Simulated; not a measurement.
# Ca2Ir4, PBE: a self-consistent calculation at fixed positions

Program: an electronic-structure code (development build), plane waves with its own PAW datasets. The cell is a known structure type with other elements put in, then strained and with its atoms displaced. It was generated, and needn't be a real material.

## Input

Lengths are in Å, energies in eV and positions fractional. Keys for the starting density, mixing and convergence are left out.

```yaml
crystal:
  lattice:
    - [0.015565, 3.93038, 3.808507]
    - [3.984004, -0.069666, 3.893738]
    - [3.828259, 3.859866, 0.086079]
  atoms:
    - { symbol: Ca, position: [0.993366, 0.016233, 0.986002] }
    - { symbol: Ca, position: [0.261174, 0.261223, 0.261249] }
    - { symbol: Ir, position: [0.661056, 0.602178, 0.63715] }
    - { symbol: Ir, position: [0.097696, 0.649682, 0.609221] }
    - { symbol: Ir, position: [0.628957, 0.637075, 0.096258] }
    - { symbol: Ir, position: [0.614206, 0.12757, 0.633984] }
kpoints:
  mp_grid: { grid: [4, 4, 4], shift: [0.5, 0.5, 0.0] }
magnetization:
  spin_polarized: false
scf:
  occupations: { method: fermi_dirac }
  lower_state_search: "off"
hamiltonian:
  pseudopotentials: { kind: paw }
  xc: pbe
basis:
  ecutwfc: 420
```

## Result

- Free energy: -51376.8404 eV per cell, -8562.8067 eV per atom (its zero depends on the PAW datasets)
- Energy extrapolated to zero smearing: -51376.7438 eV per cell
- Valence electrons: 88
- k-points at the start of the run: 32
- Spin: not polarised

Electrons near each atom are the smooth valence density's integral over a sphere (radii in Å: Ca 1.40, Ir 1.40). The spheres may overlap, only waves up to 11 Å⁻¹ are summed, and the values aren't ionic charges.

| Atom | Electrons |
|---|---|
| Ca 1 | 8.55 |
| Ca 2 | 8.54 |
| Ir 3 | 16.03 |
| Ir 4 | 16.01 |
| Ir 5 | 16.01 |
| Ir 6 | 15.90 |

Long-wave Fourier components of the smooth valence density, as its integral over the cell times exp(-iG·r), in electrons:

| h k l | d, Å | Re | Im |
|---|---|---|---|
| 0 1 0 | 4.596 | -11.1 | 11.1 |
| 1 1 1 | 4.491 | -6.52 | -14.6 |
| 1 0 0 | 4.461 | -8.38 | 14.8 |
| 0 0 1 | 4.357 | -9.77 | 13.8 |
| 1 0 1 | 3.928 | -8.74 | 1.76 |
| 0 1 1 | 3.894 | -0.18 | 0.82 |
| 1 1 0 | 3.805 | -2.99 | 0.66 |
| 1 -1 0 | 2.816 | 10.3 | -5.93 |
| 1 2 1 | 2.784 | 10.1 | -1.80 |
| 2 1 1 | 2.735 | 10.9 | 0.82 |
| 0 1 -1 | 2.731 | 9.84 | 0.70 |
| 1 1 2 | 2.717 | 10.2 | 0.30 |
| 1 0 -1 | 2.663 | 9.96 | 0.69 |
| 0 2 1 | 2.398 | 16.7 | 13.8 |

This state isn't known to be the ground state.
